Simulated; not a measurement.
# O2Sb4Ba4Ag4, r2SCAN: a self-consistent calculation at fixed positions

Program: an electronic-structure code (development build), plane waves with its own PAW datasets. The cell is a known structure type with other elements put in, then strained and with its atoms displaced. It was generated, and needn't be a real material.

## Input

Lengths are in Å, energies in eV and positions fractional. Keys for the starting density, mixing and convergence are left out.

```yaml
crystal:
  lattice:
    - [4.986136, 0.113877, 0.144912]
    - [-2.394447, 4.018248, -0.103728]
    - [0.616569, -0.153638, 19.948628]
  atoms:
    - { symbol: O, position: [0.371016, 0.684374, 0.746386] }
    - { symbol: O, position: [0.652765, 0.327977, 0.242699] }
    - { symbol: Sb, position: [0.310535, 0.674934, 0.385908] }
    - { symbol: Sb, position: [0.693951, 0.353254, 0.878664] }
    - { symbol: Sb, position: [0.315135, 0.62907, 0.109343] }
    - { symbol: Sb, position: [0.642072, 0.348124, 0.612191] }
    - { symbol: Ba, position: [0.993958, 0.939029, 0.240098] }
    - { symbol: Ba, position: [0.971456, 0.93344, 0.76064] }
    - { symbol: Ba, position: [0.956316, 0.000731, 0.003884] }
    - { symbol: Ba, position: [0.990662, 0.926043, 0.5145] }
    - { symbol: Ag, position: [0.360972, 0.692815, 0.641757] }
    - { symbol: Ag, position: [0.660637, 0.345287, 0.147896] }
    - { symbol: Ag, position: [0.375872, 0.734347, 0.846573] }
    - { symbol: Ag, position: [0.612479, 0.281393, 0.35488] }
kpoints:
  mp_grid: { grid: [4, 5, 1], shift: [0.5, 0.0, 0.0] }
magnetization:
  spin_polarized: false
scf:
  occupations: { method: gaussian, width: 0.0161 }
  lower_state_search: "off"
hamiltonian:
  pseudopotentials: { kind: paw }
  xc: r2scan
basis:
  ecutwfc: 500
```

## Result

- Free energy: -81413.1202 eV per cell, -5815.2229 eV per atom (its zero depends on the PAW datasets)
- Energy extrapolated to zero smearing: -81413.1190 eV per cell
- Valence electrons: 188
- k-points at the start of the run: 10
- Spin: not polarised

Electrons near each atom are the smooth valence density's integral over a sphere (radii in Å: O 0.95, Sb 1.40, Ba 1.40, Ag 1.40). The spheres may overlap, only waves up to 11 Å⁻¹ are summed, and the values aren't ionic charges.

| Atom | Electrons |
|---|---|
| O 1 | 5.65 |
| O 2 | 5.68 |
| Sb 3 | 13.11 |
| Sb 4 | 13.17 |
| Sb 5 | 13.16 |
| Sb 6 | 13.20 |
| Ba 7 | 7.37 |
| Ba 8 | 7.38 |
| Ba 9 | 7.34 |
| Ba 10 | 7.36 |
| Ag 11 | 18.16 |
| Ag 12 | 18.35 |
| Ag 13 | 18.26 |
| Ag 14 | 18.07 |

Long-wave Fourier components of the smooth valence density, as its integral over the cell times exp(-iG·r), in electrons:

| h k l | d, Å | Re | Im |
|---|---|---|---|
| 0 0 1 | 19.920 | -0.23 | 1.48 |
| 0 0 2 | 9.960 | -24.1 | -3.05 |
| 0 0 3 | 6.640 | -5.62 | -0.68 |
| 0 0 4 | 4.980 | -65.6 | -8.66 |
| 1 0 0 | 4.338 | -45.2 | 2.54 |
| 1 0 1 | 4.278 | 22.1 | 2.45 |
| 1 0 -1 | 4.201 | -12.1 | 8.13 |
| 1 -1 0 | 4.158 | -35.2 | -7.28 |
| 1 -1 1 | 4.120 | -24.7 | 3.60 |
| 0 1 0 | 4.071 | -28.7 | 8.55 |
| 1 0 2 | 4.042 | 14.4 | -2.79 |
| 1 -1 -1 | 4.023 | 26.8 | 4.85 |
| 0 1 -1 | 4.003 | 29.3 | -5.52 |
| 0 0 5 | 3.984 | 12.0 | -0.93 |

This state isn't known to be the ground state.
